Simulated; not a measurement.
# Sr4Hf4O12, BLYP: a self-consistent calculation at fixed positions

Program: an electronic-structure code (development build), plane waves with its own PAW datasets. The cell is strained, with displaced atoms. It was generated, and needn't be a real material.

## Input

Lengths are in Å, energies in eV and positions fractional. Keys for the starting density, mixing and convergence are left out.

```yaml
crystal:
  lattice:
    - [8.265359, 0.000657, 0.246775]
    - [0.000657, 8.362683, 0.235382]
    - [0.123387, 0.117691, 4.260033]
  atoms:
    - { symbol: Sr, position: [0.995042, 0.997369, 0.986882] }
    - { symbol: Sr, position: [0.002369, 0.501592, 0.998337] }
    - { symbol: Sr, position: [0.494247, 0.999943, 0.010186] }
    - { symbol: Sr, position: [0.500731, 0.497989, 0.002718] }
    - { symbol: Hf, position: [0.248265, 0.250409, 0.496116] }
    - { symbol: Hf, position: [0.249616, 0.750869, 0.513514] }
    - { symbol: Hf, position: [0.746164, 0.249527, 0.49313] }
    - { symbol: Hf, position: [0.747434, 0.75396, 0.497683] }
    - { symbol: O, position: [0.248837, 0.253257, 0.006523] }
    - { symbol: O, position: [0.253937, 0.746775, 0.012048] }
    - { symbol: O, position: [0.751155, 0.251232, 0.984142] }
    - { symbol: O, position: [0.748655, 0.749152, 0.994104] }
    - { symbol: O, position: [0.001762, 0.252338, 0.509594] }
    - { symbol: O, position: [0.996647, 0.750968, 0.502787] }
    - { symbol: O, position: [0.50325, 0.248042, 0.49111] }
    - { symbol: O, position: [0.49341, 0.746822, 0.49934] }
    - { symbol: O, position: [0.252623, 0.995296, 0.503802] }
    - { symbol: O, position: [0.250211, 0.497015, 0.510421] }
    - { symbol: O, position: [0.752678, 0.001716, 0.508615] }
    - { symbol: O, position: [0.749878, 0.49617, 0.497803] }
kpoints:
  mp_grid: { grid: [2, 2, 4], shift: [0.5, 0.0, 0.5] }
magnetization:
  spin_polarized: false
scf:
  occupations: { method: fermi_dirac }
  lower_state_search: "off"
hamiltonian:
  pseudopotentials: { kind: paw }
  xc: blyp
basis:
  ecutwfc: 420
```

## Result

- Free energy: -84077.3496 eV per cell, -4203.8675 eV per atom (its zero depends on the PAW datasets)
- Energy extrapolated to zero smearing: -84077.3496 eV per cell
- Valence electrons: 216
- k-points at the start of the run: 8
- Spin: not polarised

Electrons near each atom are the smooth valence density's integral over a sphere (radii in Å: Sr 1.40, Hf 1.40, O 0.95). The spheres may overlap, only waves up to 11 Å⁻¹ are summed, and the values aren't ionic charges.

| Atom | Electrons |
|---|---|
| Sr 1 | 7.96 |
| Sr 2 | 7.95 |
| Sr 3 | 7.96 |
| Sr 4 | 7.96 |
| Hf 5 | 24.37 |
| Hf 6 | 24.43 |
| Hf 7 | 24.44 |
| Hf 8 | 24.32 |
| O 9 | 5.72 |
| O 10 | 5.72 |
| O 11 | 5.72 |
| O 12 | 5.72 |
| O 13 | 5.75 |
| O 14 | 5.75 |
| O 15 | 5.77 |
| O 16 | 5.77 |
| O 17 | 5.75 |
| O 18 | 5.74 |
| O 19 | 5.76 |
| O 20 | 5.73 |

Long-wave Fourier components of the smooth valence density, as its integral over the cell times exp(-iG·r), in electrons:

| h k l | d, Å | Re | Im |
|---|---|---|---|
| 0 1 0 | 8.353 | 0.29 | -0.04 |
| 1 0 0 | 8.255 | -0.76 | -0.21 |
| 1 -1 0 | 5.878 | -0.46 | 0.77 |
| 1 1 0 | 5.865 | 0.46 | 0.77 |
| 0 0 1 | 4.250 | -78.4 | 1.03 |
| 0 2 0 | 4.176 | -78.1 | 2.05 |
| 2 0 0 | 4.127 | -77.9 | -0.72 |
| 0 1 1 | 3.876 | -3.12 | 0.56 |
| 1 0 1 | 3.872 | 1.67 | 1.72 |
| 1 -2 0 | 3.730 | 0.81 | -0.46 |
| 1 2 0 | 3.723 | 0.39 | 0.47 |
| 0 1 -1 | 3.705 | 1.42 | -0.02 |
| 2 -1 0 | 3.704 | 1.38 | 1.12 |
| 2 1 0 | 3.697 | -2.21 | 1.50 |

This state isn't known to be the ground state.
